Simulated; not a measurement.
# Pd8B2, PBE: a self-consistent calculation at fixed positions

Program: an electronic-structure code (development build), plane waves with its own PAW datasets. The cell is a known structure type with other elements put in, then strained and with its atoms displaced. It was generated, and needn't be a real material.

## Input

Lengths are in Å, energies in eV and positions fractional. Keys for the starting density, mixing and convergence are left out.

```yaml
crystal:
  lattice:
    - [3.890238, 0.005349, -0.074899]
    - [0.005349, 3.901577, -0.010848]
    - [-0.156733, -0.022701, 8.238402]
  atoms:
    - { symbol: Pd, position: [0.985897, 0.982332, 0.981459] }
    - { symbol: Pd, position: [0.514297, 0.471899, 0.972388] }
    - { symbol: Pd, position: [0.027364, 0.47793, 0.492423] }
    - { symbol: Pd, position: [0.517798, 0.954022, 0.536581] }
    - { symbol: B, position: [0.005554, 0.502685, 0.159592] }
    - { symbol: B, position: [0.471772, 0.012189, 0.839499] }
    - { symbol: Pd, position: [0.974487, 0.033383, 0.308644] }
    - { symbol: Pd, position: [0.510281, 0.516382, 0.311751] }
    - { symbol: Pd, position: [0.544491, 0.495851, 0.708465] }
    - { symbol: Pd, position: [0.973734, 0.985588, 0.686754] }
kpoints:
  mp_grid: { grid: [5, 5, 3], shift: [0.0, 0.5, 0.0] }
magnetization:
  spin_polarized: false
scf:
  occupations: { method: fermi_dirac }
  lower_state_search: "off"
hamiltonian:
  pseudopotentials: { kind: paw }
  xc: pbe
basis:
  ecutwfc: 420
```

## Result

- Free energy: -56088.0462 eV per cell, -5608.8046 eV per atom (its zero depends on the PAW datasets)
- Energy extrapolated to zero smearing: -56087.9226 eV per cell
- Valence electrons: 150
- k-points at the start of the run: 38
- Spin: not polarised

Electrons near each atom are the smooth valence density's integral over a sphere (radii in Å: Pd 1.40, B 1.15). The spheres may overlap, only waves up to 11 Å⁻¹ are summed, and the values aren't ionic charges.

| Atom | Electrons |
|---|---|
| Pd 1 | 17.56 |
| Pd 2 | 17.79 |
| Pd 3 | 18.01 |
| Pd 4 | 18.28 |
| B 5 | 2.62 |
| B 6 | 2.98 |
| Pd 7 | 17.71 |
| Pd 8 | 17.69 |
| Pd 9 | 18.18 |
| Pd 10 | 18.21 |

Long-wave Fourier components of the smooth valence density, as its integral over the cell times exp(-iG·r), in electrons:

| h k l | d, Å | Re | Im |
|---|---|---|---|
| 0 0 1 | 8.234 | -20.4 | 8.40 |
| 0 0 2 | 4.117 | 9.38 | 5.41 |
| 0 1 0 | 3.901 | -0.58 | 0.42 |
| 1 0 0 | 3.888 | 0.09 | 10.3 |
| 1 0 -1 | 3.569 | 1.74 | 7.35 |
| 0 1 -1 | 3.533 | 2.26 | -7.54 |
| 0 1 1 | 3.518 | -2.97 | 2.34 |
| 1 0 1 | 3.465 | -4.80 | -6.97 |
| 1 0 -2 | 2.882 | 1.33 | -4.28 |
| 0 1 -2 | 2.840 | -2.64 | 8.79 |
| 0 1 2 | 2.824 | 4.11 | -6.47 |
| 1 0 2 | 2.774 | 4.13 | -4.63 |
| 1 1 0 | 2.758 | 40.0 | -0.83 |
| 1 -1 0 | 2.751 | 40.6 | 6.04 |

This state isn't known to be the ground state.
